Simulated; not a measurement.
# Rh2Te2, LDA with spin-orbit coupling: a self-consistent calculation at fixed positions

Program: an electronic-structure code (development build), plane waves with its own PAW datasets. The cell is strained, with displaced atoms. It was generated, and needn't be a real material.

## Input

Lengths are in Å, energies in eV and positions fractional. Keys for the starting density, mixing and convergence are left out.

```yaml
crystal:
  lattice:
    - [1.963127, 3.389388, 0.034006]
    - [-2.018964, 3.421626, -0.049696]
    - [0.118735, -0.01285, 5.565383]
  atoms:
    - { symbol: Rh, position: [0.962904, 0.938914, 0.001413], spin: 1, spin_axis: [0.02133, -0.00231, 0.99977] }
    - { symbol: Rh, position: [0.071259, 0.923762, 0.51824], spin: 1, spin_axis: [0.02133, -0.00231, 0.99977] }
    - { symbol: Te, position: [0.334055, 0.389751, 0.233864] }
    - { symbol: Te, position: [0.694241, 0.71776, 0.717608] }
kpoints:
  mp_grid: { grid: [5, 5, 3], shift: [0.0, 0.0, 0.5] }
magnetization:
  noncollinear: true
  spin_orbit: true
scf:
  occupations: { method: fermi_dirac }
hamiltonian:
  pseudopotentials: { kind: paw_fr }
  xc: lda
basis:
  ecutwfc: 420
```

## Result

- Free energy: -26219.5567 eV per cell, -6554.8892 eV per atom (its zero depends on the PAW datasets)
- Energy extrapolated to zero smearing: -26219.5112 eV per cell
- Valence electrons: 66
- k-points at the start of the run: 75
- Spin: spinor wavefunctions, with every site's spin moment under 0.01 μB

Electrons near each atom are the smooth valence density's integral over a sphere (radii in Å: Rh 1.40, Te 1.40). The spheres may overlap, only waves up to 11 Å⁻¹ are summed, and the values aren't ionic charges.

| Atom | Electrons |
|---|---|
| Rh 1 | 16.76 |
| Rh 2 | 16.84 |
| Te 3 | 14.46 |
| Te 4 | 14.65 |

Long-wave Fourier components of the smooth valence density, as its integral over the cell times exp(-iG·r), in electrons:

| h k l | d, Å | Re | Im |
|---|---|---|---|
| 0 0 1 | 5.562 | -1.24 | 1.35 |
| 0 1 0 | 3.460 | 11.5 | 13.6 |
| 1 0 0 | 3.412 | 13.4 | -1.60 |
| 1 1 0 | 3.405 | 10.9 | 12.1 |
| 0 1 -1 | 2.990 | 15.6 | -9.64 |
| 1 0 1 | 2.954 | -14.9 | 7.05 |
| 1 1 -1 | 2.909 | -14.1 | 12.6 |
| 1 1 1 | 2.899 | 13.1 | 2.66 |
| 0 1 1 | 2.888 | -14.8 | 2.86 |
| 1 0 -1 | 2.865 | 16.4 | 1.91 |
| 0 0 2 | 2.781 | 3.29 | -7.74 |
| 0 1 -2 | 2.210 | 17.5 | 4.67 |
| 1 0 2 | 2.192 | 20.2 | -1.64 |
| 1 1 -2 | 2.158 | 19.5 | 0.82 |

This state isn't known to be the ground state.
